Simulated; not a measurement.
# Hf2Pd6Si6, PBE: a self-consistent calculation at fixed positions

Program: an electronic-structure code (development build), plane waves with its own PAW datasets. The cell is a known structure type with other elements put in, at an estimated volume. It was generated, and needn't be a real material.

## Input

Lengths are in Å, energies in eV and positions fractional. Keys for the starting density, mixing and convergence are left out.

```yaml
crystal:
  lattice:
    - [3.842802, 0.0, 0.0]
    - [1.921401, -7.83689, 0.0]
    - [0.0, 0.0, -7.094575]
  atoms:
    - { symbol: Hf, position: [0.01166, 0.97668, 0.75] }
    - { symbol: Hf, position: [0.98834, 0.02332, 0.25] }
    - { symbol: Pd, position: [0.17553, 0.64894, 0.44708] }
    - { symbol: Pd, position: [0.82447, 0.35106, 0.94708] }
    - { symbol: Pd, position: [0.82447, 0.35106, 0.55292] }
    - { symbol: Pd, position: [0.17553, 0.64894, 0.05292] }
    - { symbol: Pd, position: [0.66047, 0.67906, 0.75] }
    - { symbol: Pd, position: [0.33953, 0.32094, 0.25] }
    - { symbol: Si, position: [0.42602, 0.14796, 0.96752] }
    - { symbol: Si, position: [0.57398, 0.85204, 0.46752] }
    - { symbol: Si, position: [0.57398, 0.85204, 0.03248] }
    - { symbol: Si, position: [0.42602, 0.14796, 0.53248] }
    - { symbol: Si, position: [0.26196, 0.47608, 0.75] }
    - { symbol: Si, position: [0.73804, 0.52392, 0.25] }
kpoints:
  mp_grid: { grid: [5, 3, 3], shift: [0.5, 0.5, 0.5] }
magnetization:
  spin_polarized: false
scf:
  occupations: { method: fermi_dirac }
  lower_state_search: "off"
hamiltonian:
  pseudopotentials: { kind: paw }
  xc: pbe
basis:
  ecutwfc: 420
```

## Result

- Free energy: -77104.3428 eV per cell, -5507.4531 eV per atom (its zero depends on the PAW datasets)
- Energy extrapolated to zero smearing: -77104.2773 eV per cell
- Valence electrons: 184
- k-points at the start of the run: 16
- Spin: not polarised

Electrons near each atom are the smooth valence density's integral over a sphere (radii in Å: Hf 1.40, Pd 1.40, Si 1.40). The spheres may overlap, only waves up to 11 Å⁻¹ are summed, and the values aren't ionic charges.

| Atom | Electrons |
|---|---|
| Hf 1 | 23.93 |
| Hf 2 | 23.93 |
| Pd 3 | 17.51 |
| Pd 4 | 17.51 |
| Pd 5 | 17.51 |
| Pd 6 | 17.51 |
| Pd 7 | 17.62 |
| Pd 8 | 17.62 |
| Si 9 | 3.70 |
| Si 10 | 3.70 |
| Si 11 | 3.70 |
| Si 12 | 3.70 |
| Si 13 | 3.60 |
| Si 14 | 3.60 |

Long-wave Fourier components of the smooth valence density, as its integral over the cell times exp(-iG·r), in electrons:

| h k l | d, Å | Re | Im |
|---|---|---|---|
| 0 1 0 | 7.837 | -4.89 | 0.00 |
| 0 1 1 | 5.260 | -15.7 | 0.00 |
| 0 1 -1 | 5.260 | 15.7 | 0.00 |
| 0 2 0 | 3.918 | 6.32 | 0.00 |
| 1 0 0 | 3.732 | 42.5 | 0.00 |
| 1 1 0 | 3.732 | 42.5 | 0.00 |
| 0 0 2 | 3.547 | -20.6 | 0.00 |
| 0 2 1 | 3.430 | -6.54 | 0.00 |
| 0 2 -1 | 3.430 | 6.54 | 0.00 |
| 1 0 1 | 3.303 | -29.9 | 0.00 |
| 1 0 -1 | 3.303 | 29.9 | 0.00 |
| 1 1 1 | 3.303 | 29.9 | 0.00 |
| 1 1 -1 | 3.303 | -29.9 | 0.00 |
| 0 1 2 | 3.232 | -42.9 | 0.00 |

This state isn't known to be the ground state.
